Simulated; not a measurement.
# Br8C2, r2SCAN: a self-consistent calculation at fixed positions

Program: an electronic-structure code (development build), plane waves with its own PAW datasets. The cell is a known structure type with other elements put in, at an estimated volume. It was generated, and needn't be a real material.

## Input

Lengths are in Å, energies in eV and positions fractional. Keys for the starting density, mixing and convergence are left out.

```yaml
crystal:
  lattice:
    - [0.0, 6.091344, 0.0]
    - [5.946815, -3.045672, 0.0]
    - [0.106049, 3.045672, -10.308598]
  atoms:
    - { symbol: Br, position: [0.252, 0.816, 0.606] }
    - { symbol: Br, position: [0.042, 0.684, 0.894] }
    - { symbol: Br, position: [0.748, 0.184, 0.394] }
    - { symbol: Br, position: [0.958, 0.316, 0.106] }
    - { symbol: C, position: [0.323, 0.75, 0.75] }
    - { symbol: C, position: [0.677, 0.25, 0.25] }
    - { symbol: Br, position: [0.394, 0.502, 0.714] }
    - { symbol: Br, position: [0.606, 0.998, 0.786] }
    - { symbol: Br, position: [0.606, 0.498, 0.286] }
    - { symbol: Br, position: [0.394, 0.002, 0.214] }
kpoints:
  mp_grid: { grid: [4, 3, 2], shift: [0.0, 0.5, 0.0] }
magnetization:
  spin_polarized: false
scf:
  occupations: { method: fermi_dirac }
  lower_state_search: "off"
hamiltonian:
  pseudopotentials: { kind: paw }
  xc: r2scan
basis:
  ecutwfc: 500
```

## Result

- Free energy: -22843.2371 eV per cell, -2284.3237 eV per atom (its zero depends on the PAW datasets)
- Energy extrapolated to zero smearing: -22843.2371 eV per cell
- Valence electrons: 64
- k-points at the start of the run: 14
- Spin: not polarised

Electrons near each atom are the smooth valence density's integral over a sphere (radii in Å: Br 1.40, C 1.06). The spheres may overlap, only waves up to 11 Å⁻¹ are summed, and the values aren't ionic charges.

| Atom | Electrons |
|---|---|
| Br 1 | 6.29 |
| Br 2 | 6.29 |
| Br 3 | 6.29 |
| Br 4 | 6.29 |
| C 5 | 4.14 |
| C 6 | 4.14 |
| Br 7 | 6.28 |
| Br 8 | 6.28 |
| Br 9 | 6.28 |
| Br 10 | 6.28 |

Long-wave Fourier components of the smooth valence density, as its integral over the cell times exp(-iG·r), in electrons:

| h k l | d, Å | Re | Im |
|---|---|---|---|
| 1 0 1 | 5.249 | 21.7 | 0.00 |
| 1 -1 0 | 5.249 | -21.7 | 0.00 |
| 1 0 0 | 5.237 | -9.20 | 0.00 |
| 1 -1 1 | 5.237 | -9.20 | 0.00 |
| 0 1 1 | 5.174 | -20.0 | 0.00 |
| 0 0 2 | 5.154 | -19.9 | 0.00 |
| 0 1 -1 | 5.128 | 16.4 | 0.00 |
| 1 0 2 | 4.266 | 5.78 | 0.00 |
| 1 -1 -1 | 4.266 | 5.78 | 0.00 |
| 1 0 -1 | 4.247 | -5.10 | 0.00 |
| 1 -1 2 | 4.247 | 5.10 | 0.00 |
| 1 0 3 | 3.289 | 1.06 | 0.00 |
| 1 -1 -2 | 3.289 | -1.06 | 0.00 |
| 1 1 1 | 3.285 | -15.8 | 0.00 |

This state isn't known to be the ground state.
